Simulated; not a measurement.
# Ca2C2N3, PBE: a self-consistent calculation at fixed positions

Program: an electronic-structure code (development build), plane waves with its own PAW datasets. The cell is a crystal's, with a point defect. It was generated, and needn't be a real material.

## Input

Lengths are in Å, energies in eV and positions fractional. Keys for the starting density, mixing and convergence are left out.

```yaml
crystal:
  lattice:
    - [1.235876, -3.457258, -0.035724]
    - [1.337284, 0.442726, -5.919277]
    - [3.966412, 1.539504, 2.91118]
  atoms:
    - { symbol: Ca, position: [0.010654, 0.005157, 0.981339] }
    - { symbol: Ca, position: [0.48179, 0.498268, 0.006804] }
    - { symbol: C, position: [0.509579, 0.010462, 0.503976] }
    - { symbol: C, position: [0.99108, 0.486272, 0.485971] }
    - { symbol: "N", position: [0.976223, 0.41609, 0.234435] }
    - { symbol: "N", position: [0.495617, 0.890999, 0.223505] }
    - { symbol: "N", position: [7.0e-05, 0.578709, 0.747787] }
kpoints:
  mp_grid: { grid: [5, 3, 4], shift: [0.0, 0.0, 0.0] }
magnetization:
  spin_polarized: false
scf:
  occupations: { method: fermi_dirac }
  lower_state_search: "off"
hamiltonian:
  pseudopotentials: { kind: paw }
  xc: pbe
basis:
  ecutwfc: 420
```

## Result

- Free energy: -5290.3135 eV per cell, -755.7591 eV per atom (its zero depends on the PAW datasets)
- Energy extrapolated to zero smearing: -5290.2650 eV per cell
- Valence electrons: 43
- k-points at the start of the run: 31
- Spin: not polarised

Electrons near each atom are the smooth valence density's integral over a sphere (radii in Å: Ca 1.40, C 1.06, N 1.02). The spheres may overlap, only waves up to 11 Å⁻¹ are summed, and the values aren't ionic charges.

| Atom | Electrons |
|---|---|
| Ca 1 | 8.52 |
| Ca 2 | 8.69 |
| C 3 | 3.83 |
| C 4 | 5.19 |
| N 5 | 5.44 |
| N 6 | 5.07 |
| N 7 | 5.29 |

Long-wave Fourier components of the smooth valence density, as its integral over the cell times exp(-iG·r), in electrons:

| h k l | d, Å | Re | Im |
|---|---|---|---|
| 0 1 0 | 5.680 | -4.35 | 1.94 |
| 0 0 1 | 4.811 | 9.95 | -3.83 |
| 0 1 -1 | 4.566 | 1.45 | 2.26 |
| 1 0 0 | 3.670 | 3.94 | -0.38 |
| 0 1 1 | 3.156 | -1.40 | -1.10 |
| 1 1 0 | 3.090 | -1.56 | -2.72 |
| 1 -1 0 | 3.075 | -2.25 | 2.23 |
| 1 0 -1 | 2.952 | -0.63 | -5.14 |
| 0 2 -1 | 2.952 | -2.13 | 0.79 |
| 1 1 -1 | 2.899 | 20.2 | -3.09 |
| 1 0 1 | 2.885 | 0.25 | 2.64 |
| 0 2 0 | 2.840 | 18.9 | 3.13 |
| 1 -1 1 | 2.824 | 18.8 | 4.00 |
| 0 1 -2 | 2.570 | 2.65 | -2.95 |

This state isn't known to be the ground state.
